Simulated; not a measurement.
# S2SrCr, a composed functional: a self-consistent calculation at fixed positions

Program: an electronic-structure code (development build), plane waves with its own PAW datasets. The cell is a known structure type with other elements put in, then strained and with its atoms displaced. It was generated, and needn't be a real material.

## Input

Lengths are in Å, energies in eV and positions fractional. Keys for the starting density, mixing and convergence are left out.

```yaml
crystal:
  lattice:
    - [3.606527, 0.065434, -0.103322]
    - [-1.746596, 3.009965, -0.056725]
    - [-0.239205, -2.27244, 7.040232]
  atoms:
    - { symbol: S, position: [0.300741, 0.572251, 0.829366] }
    - { symbol: S, position: [0.714033, 0.461942, 0.165415] }
    - { symbol: Sr, position: [0.519981, 0.965579, 0.50328] }
    - { symbol: Cr, position: [0.020906, 0.025999, 0.003005], spin: 3.0 }
kpoints:
  mp_grid: { grid: [4, 4, 2], shift: [0, 0, 0] }
magnetization:
  spin_polarized: true
scf:
  occupations: { method: fermi_dirac }
hamiltonian:
  pseudopotentials: { kind: paw }
  xc:
    exchange: pbe
    correlation: pbe
    exx: { coeff: 0.234, omega: 0.222 }
basis:
  ecutwfc: 420
```

## Result

The hybrid ran on the mesh above. Its free energy and density were then corrected to a 6×6×3 mesh, by adding the change that a PBE run showed between the two meshes.

- Free energy: -8732.5770 eV per cell, -2183.1443 eV per atom (its zero depends on the PAW datasets)
- Valence electrons: 36
- k-points at the start of the run: 20
- Spin: collinear
- Total spin moment of the cell: about 2.6 μB

Electrons near each atom are the smooth valence density's integral over a sphere (radii in Å: S 1.32, Sr 1.40, Cr 1.40). The spheres may overlap, only waves up to 11 Å⁻¹ are summed, and the values aren't ionic charges. The spin moments are the program's own, from other spheres that don't overlap.

| Atom | Electrons | Spin moment, μB |
|---|---|---|
| S 1 | 5.56 | -0.05 |
| S 2 | 5.59 | -0.05 |
| Sr 3 | 8.12 | -0.11 |
| Cr 4 | 13.62 | 2.87 |

Long-wave Fourier components of the smooth valence density, as its integral over the cell times exp(-iG·r), in electrons:

| h k l | d, Å | Re | Im |
|---|---|---|---|
| 0 0 1 | 6.947 | 9.61 | 0.02 |
| 0 0 2 | 3.473 | 12.1 | -0.73 |
| 1 0 -1 | 3.083 | 8.72 | -1.23 |
| 1 0 0 | 3.071 | 3.28 | -0.59 |
| 0 1 -1 | 3.034 | 3.89 | -2.35 |
| 1 -1 0 | 3.025 | 4.63 | 1.85 |
| 1 -1 1 | 2.919 | 8.77 | -1.84 |
| 0 1 0 | 2.862 | 8.61 | -0.05 |
| 0 1 -2 | 2.705 | 16.0 | -0.54 |
| 1 -1 -1 | 2.648 | 15.8 | -0.64 |
| 1 0 -2 | 2.618 | 1.90 | -0.26 |
| 1 0 1 | 2.597 | 15.0 | -1.91 |
| 1 -1 2 | 2.448 | 2.09 | 0.98 |
| 0 1 1 | 2.377 | 2.16 | -1.86 |

This state isn't known to be the ground state.
